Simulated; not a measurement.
# Ga4As4H2Al2Sr, PBEsol: a self-consistent calculation at fixed positions

Program: an electronic-structure code (development build), plane waves with its own PAW datasets. The cell is a stack of two films. It was generated, and needn't be a real material.

## Input

Lengths are in Å, energies in eV and positions fractional. Keys for the starting density, mixing and convergence are left out.

```yaml
crystal:
  lattice:
    - [4.232922, 0.00772, -0.005962]
    - [2.123144, 3.680045, 0.013284]
    - [-0.024073, 0.075834, 17.077278]
  atoms:
    - { symbol: Ga, position: [0.496461, 0.554513, 0.060939] }
    - { symbol: Ga, position: [0.854439, 0.901653, 0.234662] }
    - { symbol: Ga, position: [0.194346, 0.220574, 0.397509] }
    - { symbol: Ga, position: [0.523348, 0.570897, 0.570363] }
    - { symbol: As, position: [0.855048, 0.89763, 0.10214] }
    - { symbol: As, position: [0.157064, 0.247252, 0.270617] }
    - { symbol: As, position: [0.513656, 0.562553, 0.439564] }
    - { symbol: As, position: [0.854128, 0.899973, 0.603611] }
    - { symbol: H, position: [0.281725, 0.632452, 0.803561] }
    - { symbol: H, position: [0.612822, 0.961139, 0.746113] }
    - { symbol: Al, position: [0.274436, 0.648688, 0.917676] }
    - { symbol: Al, position: [0.6135, 0.958522, 0.943439] }
    - { symbol: Sr, position: [0.942211, 0.298836, 0.776649] }
kpoints:
  mp_grid: { grid: [5, 5, 1], shift: [0.5, 0.5, 0.0] }
magnetization:
  spin_polarized: false
scf:
  occupations: { method: gaussian, width: 0.0147 }
  lower_state_search: "off"
hamiltonian:
  pseudopotentials: { kind: paw }
  xc: pbesol
basis:
  ecutwfc: 420
```

## Result

- Free energy: -38797.5782 eV per cell, -2984.4291 eV per atom (its zero depends on the PAW datasets)
- Energy extrapolated to zero smearing: -38797.5782 eV per cell
- Valence electrons: 130
- k-points at the start of the run: 13
- Spin: not polarised

Electrons near each atom are the smooth valence density's integral over a sphere (radii in Å: Ga 1.40, As 1.40, H 0.66, Al 1.40, Sr 1.40). The spheres may overlap, only waves up to 11 Å⁻¹ are summed, and the values aren't ionic charges.

| Atom | Electrons |
|---|---|
| Ga 1 | 12.07 |
| Ga 2 | 12.24 |
| Ga 3 | 12.32 |
| Ga 4 | 12.25 |
| As 5 | 14.27 |
| As 6 | 14.35 |
| As 7 | 14.27 |
| As 8 | 14.05 |
| H 9 | 0.62 |
| H 10 | 0.59 |
| Al 11 | 2.29 |
| Al 12 | 2.16 |
| Sr 13 | 8.03 |

Long-wave Fourier components of the smooth valence density, as its integral over the cell times exp(-iG·r), in electrons:

| h k l | d, Å | Re | Im |
|---|---|---|---|
| 0 0 1 | 17.077 | -17.2 | -25.8 |
| 0 0 2 | 8.538 | 5.44 | -15.2 |
| 0 0 3 | 5.692 | -0.92 | -3.50 |
| 0 0 4 | 4.269 | -4.41 | -20.1 |
| 0 1 0 | 3.676 | -1.50 | 6.54 |
| 1 1 0 | 3.674 | 11.0 | 3.22 |
| 1 0 0 | 3.663 | 2.10 | 10.6 |
| 0 1 1 | 3.600 | 1.92 | -1.59 |
| 1 1 1 | 3.593 | 4.28 | 23.3 |
| 1 1 -1 | 3.591 | -3.77 | 2.07 |
| 0 1 -1 | 3.587 | 14.4 | 12.2 |
| 1 0 -1 | 3.586 | 16.3 | 13.3 |
| 1 0 1 | 3.576 | -1.74 | 0.30 |
| 0 0 5 | 3.415 | 17.3 | -22.9 |

This state isn't known to be the ground state.
